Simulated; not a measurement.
# Sb2Be2Na2, a composed functional: a self-consistent calculation at fixed positions

Program: an electronic-structure code (development build), plane waves with its own PAW datasets. The cell is a slab in vacuum. It was generated, and needn't be a real material.

## Input

Lengths are in Å, energies in eV and positions fractional. Keys for the starting density, mixing and convergence are left out.

```yaml
crystal:
  lattice:
    - [4.082296, 0.0, 0.0]
    - [0.167898, 9.489284, 0.0]
    - [0.0, 0.0, 15.431938]
  atoms:
    - { symbol: Sb, position: [0.250317, 0.756915, 0.039393] }
    - { symbol: Sb, position: [0.260199, 0.24758, 0.19275] }
    - { symbol: Be, position: [0.266446, 0.242256, 0.032419] }
    - { symbol: Be, position: [0.259327, 0.74867, 0.198832] }
    - { symbol: Na, position: [0.722475, 0.992756, 0.115668] }
    - { symbol: Na, position: [0.746514, 0.498325, 0.128227] }
kpoints:
  mp_grid: { grid: [5, 2, 1], shift: [0.5, 0.5, 0.0] }
magnetization:
  spin_polarized: false
scf:
  occupations: { method: fermi_dirac }
  lower_state_search: "off"
hamiltonian:
  pseudopotentials: { kind: paw }
  xc: { exchange: rpw86, correlation: lyp }
basis:
  ecutwfc: 420
```

## Result

- Free energy: -16239.9749 eV per cell, -2706.6625 eV per atom (its zero depends on the PAW datasets)
- Energy extrapolated to zero smearing: -16239.9004 eV per cell
- Valence electrons: 52
- k-points at the start of the run: 5
- Spin: not polarised

Electrons near each atom are the smooth valence density's integral over a sphere (radii in Å: Sb 1.40, Be 1.31, Na 1.40). The spheres may overlap, only waves up to 11 Å⁻¹ are summed, and the values aren't ionic charges.

| Atom | Electrons |
|---|---|
| Sb 1 | 13.00 |
| Sb 2 | 13.01 |
| Be 3 | 1.28 |
| Be 4 | 1.30 |
| Na 5 | 8.23 |
| Na 6 | 8.20 |

Long-wave Fourier components of the smooth valence density, as its integral over the cell times exp(-iG·r), in electrons:

| h k l | d, Å | Re | Im |
|---|---|---|---|
| 0 0 1 | 15.432 | 34.5 | -31.6 |
| 0 1 0 | 9.489 | 0.89 | 0.29 |
| 0 1 1 | 8.083 | -6.96 | 7.81 |
| 0 1 -1 | 8.083 | 9.32 | 7.54 |
| 0 0 2 | 7.716 | 2.56 | -33.7 |
| 0 1 2 | 5.987 | -0.13 | 18.4 |
| 0 1 -2 | 5.987 | 3.50 | 19.1 |
| 0 0 3 | 5.144 | -12.2 | -14.3 |
| 0 2 0 | 4.745 | -10.5 | 1.38 |
| 0 2 1 | 4.535 | -5.26 | 5.76 |
| 0 2 -1 | 4.535 | -6.16 | -3.03 |
| 0 1 3 | 4.522 | 14.0 | 15.4 |
| 0 1 -3 | 4.522 | -10.8 | 18.4 |
| 1 0 0 | 4.082 | -2.33 | -9.38 |

This state isn't known to be the ground state.
